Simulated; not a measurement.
# S16Mn4Cr8, PBE: a self-consistent calculation at fixed positions

Program: an electronic-structure code (development build), plane waves with its own PAW datasets. The cell is a crystal's, with a point defect. It was generated, and needn't be a real material. It carries a charge of +1 e.

## Input

Lengths are in Å, energies in eV and positions fractional. Keys for the starting density, mixing and convergence are left out.

```yaml
crystal:
  lattice:
    - [-5.047818, 0.020003, 5.019743]
    - [5.156536, 0.126481, 5.12846]
    - [0.106477, 10.150863, 0.146484]
  atoms:
    - { symbol: S, position: [0.012367, 0.039313, 0.0014] }
    - { symbol: Mn, position: [0.505476, 0.521836, 0.485174], spin: 4.5 }
    - { symbol: Mn, position: [0.998497, 0.489642, 0.259734], spin: 4.5 }
    - { symbol: Mn, position: [0.508811, 0.007636, 0.74891], spin: 4.5 }
    - { symbol: Cr, position: [0.020195, 0.239778, 0.65057], spin: 3.0 }
    - { symbol: Cr, position: [0.449072, 0.735225, 0.125526], spin: 3.0 }
    - { symbol: Cr, position: [0.250139, 0.486731, 0.899443], spin: 3.0 }
    - { symbol: Cr, position: [0.772629, 0.96872, 0.382729], spin: 3.0 }
    - { symbol: Cr, position: [0.260204, 0.978933, 0.323776], spin: 3.0 }
    - { symbol: Cr, position: [0.732315, 0.476921, 0.868614], spin: 3.0 }
    - { symbol: Cr, position: [0.998354, 0.784725, 0.629656], spin: 3.0 }
    - { symbol: Cr, position: [0.535279, 0.289867, 0.133364], spin: 3.0 }
    - { symbol: S, position: [0.004139, 0.74265, 0.410734] }
    - { symbol: S, position: [0.525411, 0.233068, 0.919817] }
    - { symbol: S, position: [0.336585, 0.012285, 0.108179] }
    - { symbol: S, position: [0.781841, 0.554103, 0.645412] }
    - { symbol: S, position: [0.260083, 0.506201, 0.092413] }
    - { symbol: S, position: [0.809711, 0.019705, 0.620326] }
    - { symbol: S, position: [0.973398, 0.210524, 0.863162] }
    - { symbol: S, position: [0.499222, 0.787201, 0.36098] }
    - { symbol: S, position: [0.217322, 0.969135, 0.615499] }
    - { symbol: S, position: [0.751469, 0.515757, 0.106558] }
    - { symbol: Mn, position: [0.004312, 0.732304, 0.849319], spin: 4.5 }
    - { symbol: S, position: [0.529572, 0.237837, 0.374013] }
    - { symbol: S, position: [0.975198, 0.230924, 0.393875] }
    - { symbol: S, position: [0.504222, 0.728165, 0.885836] }
    - { symbol: S, position: [0.24986, 0.509012, 0.61052] }
    - { symbol: S, position: [0.726211, 0.974792, 0.158373] }
kpoints:
  mp_grid: { grid: [3, 3, 2], shift: [0.0, 0.0, 0.0] }
magnetization:
  spin_polarized: true
scf:
  occupations: { method: cold, width: 0.0214 }
hamiltonian:
  pseudopotentials: { kind: paw }
  xc: pbe
total_charge: 1
basis:
  ecutwfc: 420
```

## Result

- Free energy: -57065.2115 eV per cell, -2038.0433 eV per atom (its zero depends on the PAW datasets)
- Energy extrapolated to zero smearing: -57065.2113 eV per cell
- Valence electrons: 267
- k-points at the start of the run: 10
- Spin: collinear

Electrons near each atom are the smooth valence density's integral over a sphere (radii in Å: S 1.32, Mn 1.40, Cr 1.40). The spheres may overlap, only waves up to 11 Å⁻¹ are summed, and the values aren't ionic charges. The spin moments are the program's own, from other spheres that don't overlap.

| Atom | Electrons | Spin moment, μB |
|---|---|---|
| S 1 | 5.56 | -0.03 |
| Mn 2 | 14.30 | -3.55 |
| Mn 3 | 14.16 | -3.77 |
| Mn 4 | 13.98 | 4.00 |
| Cr 5 | 13.41 | 2.31 |
| Cr 6 | 13.58 | 2.13 |
| Cr 7 | 13.48 | -2.41 |
| Cr 8 | 13.45 | 2.27 |
| Cr 9 | 13.18 | -2.63 |
| Cr 10 | 13.32 | -2.59 |
| Cr 11 | 14.23 | -1.85 |
| Cr 12 | 13.45 | 2.35 |
| S 13 | 5.45 | 0.02 |
| S 14 | 5.50 | 0.04 |
| S 15 | 5.51 | 0.01 |
| S 16 | 5.39 | 0.02 |
| S 17 | 5.83 | -0.01 |
| S 18 | 5.60 | -0.03 |
| S 19 | 5.81 | 0.01 |
| S 20 | 5.56 | 0.00 |
| S 21 | 5.52 | 0.00 |
| S 22 | 5.44 | 0.00 |
| Mn 23 | 14.15 | 3.39 |
| S 24 | 5.28 | 0.01 |
| S 25 | 5.34 | 0.01 |
| S 26 | 5.34 | 0.07 |
| S 27 | 5.30 | 0.04 |
| S 28 | 5.23 | -0.09 |

Long-wave Fourier components of the smooth valence density, as the integral over the cell of the density times exp(-iG·r), in electrons:

| h k l | d, Å | Re | Im |
|---|---|---|---|
| 0 0 1 | 10.146 | 0.54 | 4.98 |
| 0 1 0 | 7.269 | -8.13 | 12.6 |
| 1 0 0 | 7.119 | 0.65 | 1.51 |
| 0 1 1 | 6.010 | -26.2 | -10.0 |
| 1 0 1 | 5.843 | -23.2 | 18.9 |
| 0 1 -1 | 5.814 | -19.3 | 1.01 |
| 1 0 -1 | 5.812 | -16.9 | -30.5 |
| 1 -1 0 | 5.101 | -8.29 | -5.68 |
| 0 0 2 | 5.073 | -14.8 | 8.80 |
| 1 1 0 | 5.072 | 5.26 | 6.79 |
| 1 -1 -1 | 4.595 | -21.4 | -12.5 |
| 1 1 1 | 4.589 | -12.5 | -0.59 |
| 1 -1 1 | 4.520 | -8.62 | 0.01 |
| 1 1 -1 | 4.486 | 3.89 | 2.83 |

This state isn't known to be the ground state.
